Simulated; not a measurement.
# K2Se4Cr2, PBE +U with spin-orbit coupling: a self-consistent calculation at fixed positions

Program: an electronic-structure code (development build), plane waves with its own PAW datasets. The cell is a known structure type with other elements put in, at an estimated volume. It was generated, and needn't be a real material.

## Input

Lengths are in Å, energies in eV and positions fractional. Keys for the starting density, mixing and convergence are left out.

```yaml
crystal:
  lattice:
    - [3.408618, 0.0, 0.0]
    - [-1.704309, 2.951952, 0.0]
    - [0.0, 0.0, 16.690476]
  atoms:
    - { symbol: K, position: [0.0, 0.0, 0.0] }
    - { symbol: K, position: [0.0, 0.0, 0.5] }
    - { symbol: Se, position: [0.3333, 0.6667, 0.152] }
    - { symbol: Se, position: [0.6666, 0.3333, 0.652] }
    - { symbol: Se, position: [0.3333, 0.6667, 0.348] }
    - { symbol: Se, position: [0.6667, 0.3334, 0.848] }
    - { symbol: Cr, position: [0.0, 0.0, 0.25], spin: 3, spin_axis: [1.0, 0.0, 0.0] }
    - { symbol: Cr, position: [0.0, 0.0, 0.75], spin: 3, spin_axis: [1.0, 0.0, 0.0] }
kpoints:
  mp_grid: { grid: [6, 6, 1], shift: [0.0, 0.0, 0.5] }
magnetization:
  noncollinear: true
  spin_orbit: true
scf:
  occupations: { method: gaussian, width: 0.066 }
hamiltonian:
  pseudopotentials: { kind: paw_fr }
  xc: pbe
  hubbard:
    projectors: all-electron-ortho-atomic
    sites: [{ species: Cr, l: d, u: 7.56, j: 0.84 }]
basis:
  ecutwfc: 420
```

## Result

- Free energy: -31705.2820 eV per cell, -3963.1602 eV per atom (its zero depends on the PAW datasets)
- Energy extrapolated to zero smearing: -31705.2791 eV per cell
- Valence electrons: 110
- k-points at the start of the run: 36
- Spin: spinor wavefunctions
- Total spin moment of the cell: about (6.3, 0.0, 0.0) μB

Electrons near each atom are the smooth valence density's integral over a sphere (radii in Å: K 1.40, Se 1.40, Cr 1.40). The spheres may overlap, only waves up to 11 Å⁻¹ are summed, and the values aren't ionic charges. The spin moments are the program's own, under a smooth weight round each atom that overlaps its neighbours', so an atom can show some of a neighbour's spin and they needn't add up to the total.

| Atom | Electrons | Spin moment (x, y, z), μB |
|---|---|---|
| K 1 | 7.91 | -0.01, 0.00, 0.00 |
| K 2 | 7.92 | -0.01, 0.00, 0.00 |
| Se 3 | 15.10 | -0.26, 0.00, 0.00 |
| Se 4 | 15.10 | -0.26, 0.00, 0.00 |
| Se 5 | 15.10 | -0.26, 0.00, 0.00 |
| Se 6 | 15.10 | -0.26, 0.00, 0.00 |
| Cr 7 | 13.32 | 3.44, 0.00, 0.01 |
| Cr 8 | 13.32 | 3.44, 0.01, -0.02 |

Eigenvalues of the Hubbard occupation matrices (spin and orbital together):

- Cr 7 3d: 0.03 0.05 0.05 0.12 0.12 0.72 0.77 0.98 0.98 0.99
- Cr 8 3d: 0.03 0.05 0.05 0.12 0.12 0.72 0.77 0.98 0.98 0.99

Long-wave Fourier components of the smooth valence density, as its integral over the cell times exp(-iG·r), in electrons:

| h k l | d, Å | Re | Im |
|---|---|---|---|
| 0 0 2 | 8.345 | -30.3 | 0.00 |
| 0 0 4 | 4.173 | -5.79 | 0.00 |
| 0 1 0 | 2.952 | 6.99 | 0.00 |
| 1 0 0 | 2.952 | 6.99 | 0.00 |
| 1 -1 0 | 2.952 | 6.99 | -0.01 |
| 0 1 1 | 2.907 | 30.2 | 0.00 |
| 0 1 -1 | 2.907 | -30.3 | 0.01 |
| 1 0 1 | 2.907 | -30.2 | 0.00 |
| 1 0 -1 | 2.907 | 30.2 | 0.01 |
| 1 -1 1 | 2.907 | 30.2 | 0.01 |
| 1 -1 -1 | 2.907 | -30.2 | -0.01 |
| 0 1 2 | 2.783 | -1.58 | -0.01 |
| 0 1 -2 | 2.783 | -1.58 | 0.00 |
| 1 0 2 | 2.783 | -1.59 | 0.01 |

This state isn't known to be the ground state.
